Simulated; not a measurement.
# Ni2Cs2Br6, a composed functional: a self-consistent calculation at fixed positions

Program: an electronic-structure code (development build), plane waves with its own PAW datasets. The cell is a known structure type with other elements put in, then strained and with its atoms displaced. It was generated, and needn't be a real material.

## Input

Lengths are in Å, energies in eV and positions fractional. Keys for the starting density, mixing and convergence are left out.

```yaml
crystal:
  lattice:
    - [3.510468, 6.174065, 0.098187]
    - [-3.855673, 6.37337, 0.134469]
    - [-0.03099, 0.114734, 6.167055]
  atoms:
    - { symbol: Ni, position: [0.963474, 0.015293, 0.021753] }
    - { symbol: Ni, position: [0.025026, 0.987022, 0.497368] }
    - { symbol: Cs, position: [0.319493, 0.306077, 0.726872] }
    - { symbol: Cs, position: [0.658285, 0.671629, 0.264452] }
    - { symbol: Br, position: [0.175398, 0.672204, 0.255372] }
    - { symbol: Br, position: [0.304579, 0.867049, 0.757773] }
    - { symbol: Br, position: [0.14793, 0.171076, 0.233794] }
    - { symbol: Br, position: [0.824231, 0.324493, 0.734332] }
    - { symbol: Br, position: [0.683534, 0.137425, 0.229082] }
    - { symbol: Br, position: [0.83498, 0.879836, 0.743951] }
kpoints:
  mp_grid: { grid: [3, 3, 3], shift: [0.5, 0.0, 0.5] }
magnetization:
  spin_polarized: false
scf:
  occupations: { method: fermi_dirac }
  lower_state_search: "off"
hamiltonian:
  pseudopotentials: { kind: paw }
  xc: { exchange: b88, correlation: lda }
basis:
  ecutwfc: 420
```

## Result

- Free energy: -40286.7840 eV per cell, -4028.6784 eV per atom (its zero depends on the PAW datasets)
- Energy extrapolated to zero smearing: -40286.5965 eV per cell
- Valence electrons: 96
- k-points at the start of the run: 14
- Spin: not polarised

Electrons near each atom are the smooth valence density's integral over a sphere (radii in Å: Ni 1.38, Cs 1.40, Br 1.40). The spheres may overlap, only waves up to 11 Å⁻¹ are summed, and the values aren't ionic charges.

| Atom | Electrons |
|---|---|
| Ni 1 | 17.65 |
| Ni 2 | 17.48 |
| Cs 3 | 6.73 |
| Cs 4 | 6.71 |
| Br 5 | 6.15 |
| Br 6 | 6.18 |
| Br 7 | 6.17 |
| Br 8 | 6.15 |
| Br 9 | 6.31 |
| Br 10 | 6.19 |

Long-wave Fourier components of the smooth valence density, as the integral over the cell of the density times exp(-iG·r), in electrons:

| h k l | d, Å | Re | Im |
|---|---|---|---|
| 0 1 0 | 6.500 | 37.0 | -1.95 |
| 1 1 0 | 6.264 | 33.4 | 0.39 |
| 1 0 0 | 6.199 | 33.4 | 0.90 |
| 0 0 1 | 6.164 | -1.10 | -2.50 |
| 0 1 1 | 4.533 | 4.67 | -3.32 |
| 1 1 1 | 4.476 | -0.41 | 0.84 |
| 0 1 -1 | 4.415 | -2.01 | -2.72 |
| 1 0 1 | 4.395 | 1.73 | 3.96 |
| 1 0 -1 | 4.347 | -2.12 | 7.56 |
| 1 1 -1 | 4.315 | 1.07 | 5.34 |
| 1 2 0 | 3.719 | 30.1 | 4.27 |
| 1 -1 0 | 3.679 | 28.8 | 2.55 |
| 2 1 0 | 3.550 | 28.1 | 3.50 |
| 0 2 0 | 3.250 | 16.8 | -0.61 |

This state isn't known to be the ground state. Spin polarisation was switched off, and a magnetic state may lie much lower.
